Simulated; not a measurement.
# Ni2Ga4Nd2, RPBE: a self-consistent calculation at fixed positions

Program: an electronic-structure code (development build), plane waves with its own PAW datasets. The cell is strained, with displaced atoms. It was generated, and needn't be a real material.

## Input

Lengths are in Å, energies in eV and positions fractional. Keys for the starting density, mixing and convergence are left out.

```yaml
crystal:
  lattice:
    - [4.276209, 0.006882, 0.044249]
    - [2.123686, -8.731, -0.045228]
    - [-0.043626, -0.031698, -4.028668]
  atoms:
    - { symbol: Ni, position: [0.378904, 0.171758, 0.489083] }
    - { symbol: Ni, position: [0.61341, 0.837366, 0.470956] }
    - { symbol: Ga, position: [0.009706, 0.994686, 0.458282] }
    - { symbol: Nd, position: [0.130754, 0.721962, 0.024621] }
    - { symbol: Nd, position: [0.862798, 0.264974, 0.001] }
    - { symbol: Ga, position: [0.289068, 0.423955, 0.51499] }
    - { symbol: Ga, position: [0.706128, 0.568976, 0.5204] }
    - { symbol: Ga, position: [0.510602, 0.015034, 0.996806] }
kpoints:
  mp_grid: { grid: [4, 2, 5], shift: [0.5, 0.0, 0.5] }
magnetization:
  spin_polarized: false
scf:
  occupations: { method: fermi_dirac }
  lower_state_search: "off"
hamiltonian:
  pseudopotentials: { kind: paw }
  xc: rpbe
basis:
  ecutwfc: 420
```

## Result

- Free energy: -41527.0348 eV per cell, -5190.8794 eV per atom (its zero depends on the PAW datasets)
- Energy extrapolated to zero smearing: -41526.4176 eV per cell
- Valence electrons: 116
- k-points at the start of the run: 20
- Spin: not polarised

Electrons near each atom are the smooth valence density's integral over a sphere (radii in Å: Ni 1.38, Ga 1.40, Nd 1.40). The spheres may overlap, only waves up to 11 Å⁻¹ are summed, and the values aren't ionic charges.

| Atom | Electrons |
|---|---|
| Ni 1 | 17.86 |
| Ni 2 | 17.73 |
| Ga 3 | 12.21 |
| Nd 4 | 11.53 |
| Nd 5 | 11.57 |
| Ga 6 | 12.32 |
| Ga 7 | 12.20 |
| Ga 8 | 12.24 |

Long-wave Fourier components of the smooth valence density, as its integral over the cell times exp(-iG·r), in electrons:

| h k l | d, Å | Re | Im |
|---|---|---|---|
| 0 1 0 | 8.734 | 16.3 | -1.89 |
| 0 2 0 | 4.367 | 0.40 | -1.31 |
| 1 0 0 | 4.156 | -16.2 | -0.33 |
| 1 1 0 | 4.150 | -21.6 | 2.11 |
| 0 0 1 | 4.028 | -33.1 | -5.45 |
| 0 1 1 | 3.679 | 4.09 | -6.54 |
| 0 1 -1 | 3.636 | -1.12 | 5.61 |
| 1 -1 0 | 3.451 | 6.47 | -0.70 |
| 1 2 0 | 3.441 | -6.53 | 2.12 |
| 0 2 1 | 2.984 | -8.05 | -2.70 |
| 0 2 -1 | 2.938 | -10.7 | -6.08 |
| 1 0 -1 | 2.928 | 15.2 | 3.28 |
| 1 1 -1 | 2.915 | 18.8 | 2.32 |
| 0 3 0 | 2.911 | -8.17 | 1.09 |

This state isn't known to be the ground state.
